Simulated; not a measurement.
# Sr2F2Bi2S4, a composed functional: a self-consistent calculation at fixed positions

Program: an electronic-structure code (development build), plane waves with its own PAW datasets. The cell is strained, with displaced atoms. It was generated, and needn't be a real material.

## Input

Lengths are in Å, energies in eV and positions fractional. Keys for the starting density, mixing and convergence are left out.

```yaml
crystal:
  lattice:
    - [4.004466, -0.015619, 0.097477]
    - [-0.015619, 4.174113, 0.110781]
    - [0.330118, 0.375171, 14.646385]
  atoms:
    - { symbol: Sr, position: [0.292394, 0.271666, 0.093001] }
    - { symbol: Sr, position: [0.778566, 0.677156, 0.897767] }
    - { symbol: F, position: [0.706311, 0.265478, 0.00395] }
    - { symbol: F, position: [0.267676, 0.717393, 0.989986] }
    - { symbol: Bi, position: [0.287662, 0.207668, 0.616776] }
    - { symbol: Bi, position: [0.79532, 0.760455, 0.374714] }
    - { symbol: S, position: [0.175882, 0.225083, 0.365969] }
    - { symbol: S, position: [0.686346, 0.672558, 0.617095] }
    - { symbol: S, position: [0.181551, 0.235684, 0.813436] }
    - { symbol: S, position: [0.737262, 0.738446, 0.191631] }
kpoints:
  mp_grid: { grid: [5, 4, 2], shift: [0.0, 0.5, 0.0] }
magnetization:
  spin_polarized: false
scf:
  occupations: { method: fermi_dirac, width: 0.0197 }
  lower_state_search: "off"
hamiltonian:
  pseudopotentials: { kind: paw }
  xc: { exchange: { slater: 0.88, rpw86: 0.12 }, correlation: lda }
basis:
  ecutwfc: 420
```

## Result

- Free energy: -36336.3171 eV per cell, -3633.6317 eV per atom (its zero depends on the PAW datasets)
- Energy extrapolated to zero smearing: -36336.3155 eV per cell
- Valence electrons: 88
- k-points at the start of the run: 20
- Spin: not polarised

Electrons near each atom are the smooth valence density's integral over a sphere (radii in Å: Sr 1.40, F 0.96, Bi 1.40, S 1.32). The spheres may overlap, only waves up to 11 Å⁻¹ are summed, and the values aren't ionic charges.

| Atom | Electrons |
|---|---|
| Sr 1 | 8.19 |
| Sr 2 | 8.12 |
| F 3 | 6.76 |
| F 4 | 6.71 |
| Bi 5 | 12.66 |
| Bi 6 | 12.73 |
| S 7 | 5.27 |
| S 8 | 5.25 |
| S 9 | 5.20 |
| S 10 | 5.19 |

Long-wave Fourier components of the smooth valence density, as the integral over the cell of the density times exp(-iG·r), in electrons:

| h k l | d, Å | Re | Im |
|---|---|---|---|
| 0 0 1 | 14.619 | 4.78 | -0.35 |
| 0 0 2 | 7.309 | 12.6 | 1.19 |
| 0 0 3 | 4.873 | 21.5 | 2.95 |
| 0 1 0 | 4.170 | -3.36 | -0.77 |
| 0 1 1 | 4.066 | 2.26 | -1.80 |
| 1 0 0 | 4.001 | -0.88 | 0.24 |
| 0 1 -1 | 3.955 | -14.5 | 0.26 |
| 1 0 1 | 3.906 | 6.22 | -2.63 |
| 1 0 -1 | 3.814 | -11.2 | 2.22 |
| 0 1 2 | 3.706 | -21.1 | -2.39 |
| 0 0 4 | 3.655 | -21.7 | -3.53 |
| 1 0 2 | 3.582 | -20.3 | 9.69 |
| 0 1 -2 | 3.543 | 15.1 | -0.18 |
| 1 0 -2 | 3.442 | 12.2 | -12.0 |

This state isn't known to be the ground state.
